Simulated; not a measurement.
# Gd6Pb2O6, PBE: a self-consistent calculation at fixed positions

Program: an electronic-structure code (development build), plane waves with its own PAW datasets. The cell is a known structure type with other elements put in, at an estimated volume. It was generated, and needn't be a real material.

## Input

Lengths are in Å, energies in eV and positions fractional. Keys for the starting density, mixing and convergence are left out.

```yaml
crystal:
  lattice:
    - [0.0, 3.947193, 0.0]
    - [6.721299, -1.973597, 0.0]
    - [-0.999221, 1.973597, -10.582775]
  atoms:
    - { symbol: Gd, position: [0.11969, 0.79598, 0.5566] }
    - { symbol: Gd, position: [0.88031, 0.20402, 0.4434] }
    - { symbol: Gd, position: [0.3433, 0.89338, 0.20678] }
    - { symbol: Gd, position: [0.6567, 0.10662, 0.79322] }
    - { symbol: Gd, position: [0.87231, 0.6449, 0.90028] }
    - { symbol: Gd, position: [0.12769, 0.3551, 0.09972] }
    - { symbol: Pb, position: [0.38102, 0.44304, 0.681] }
    - { symbol: Pb, position: [0.61898, 0.55696, 0.319] }
    - { symbol: O, position: [0.3101, 0.0292, 0.409] }
    - { symbol: O, position: [0.6899, 0.9708, 0.591] }
    - { symbol: O, position: [0.3346, 0.6872, 0.018] }
    - { symbol: O, position: [0.6654, 0.3128, 0.982] }
    - { symbol: O, position: [0.935, 0.069, 0.199] }
    - { symbol: O, position: [0.065, 0.931, 0.801] }
kpoints:
  mp_grid: { grid: [5, 3, 2], shift: [0.0, 0.5, 0.0] }
magnetization:
  spin_polarized: false
scf:
  occupations: { method: gaussian, width: 0.0532 }
  lower_state_search: "off"
hamiltonian:
  pseudopotentials: { kind: paw }
  xc: pbe
basis:
  ecutwfc: 420
```

## Result

- Free energy: -83186.7590 eV per cell, -5941.9114 eV per atom (its zero depends on the PAW datasets)
- Energy extrapolated to zero smearing: -83186.6939 eV per cell
- Valence electrons: 172
- k-points at the start of the run: 16
- Spin: not polarised

Electrons near each atom are the smooth valence density's integral over a sphere (radii in Å: Gd 1.40, Pb 1.40, O 0.95). The spheres may overlap, only waves up to 11 Å⁻¹ are summed, and the values aren't ionic charges.

| Atom | Electrons |
|---|---|
| Gd 1 | 15.87 |
| Gd 2 | 15.87 |
| Gd 3 | 15.94 |
| Gd 4 | 15.94 |
| Gd 5 | 15.90 |
| Gd 6 | 15.90 |
| Pb 7 | 12.14 |
| Pb 8 | 12.14 |
| O 9 | 5.68 |
| O 10 | 5.68 |
| O 11 | 5.64 |
| O 12 | 5.64 |
| O 13 | 5.64 |
| O 14 | 5.64 |

Long-wave Fourier components of the smooth valence density, as its integral over the cell times exp(-iG·r), in electrons:

| h k l | d, Å | Re | Im |
|---|---|---|---|
| 0 0 1 | 10.583 | -0.84 | 0.00 |
| 0 1 0 | 6.691 | 8.77 | 0.00 |
| 0 1 -1 | 5.912 | -15.1 | 0.00 |
| 0 1 1 | 5.430 | -20.9 | 0.00 |
| 0 0 2 | 5.291 | -1.85 | 0.00 |
| 0 1 -2 | 4.354 | -13.7 | 0.00 |
| 0 1 2 | 3.973 | -11.1 | 0.00 |
| 1 0 0 | 3.744 | 8.56 | 0.00 |
| 1 -1 1 | 3.744 | 8.56 | 0.00 |
| 1 0 1 | 3.710 | -15.4 | 0.00 |
| 1 -1 0 | 3.710 | -15.4 | 0.00 |
| 0 0 3 | 3.528 | -16.6 | 0.00 |
| 1 0 -1 | 3.374 | 14.5 | 0.00 |
| 1 -1 2 | 3.374 | 14.5 | 0.00 |

A later search on this cell and these settings reached a state 1.5 meV per atom lower, so the state above isn't the ground state.
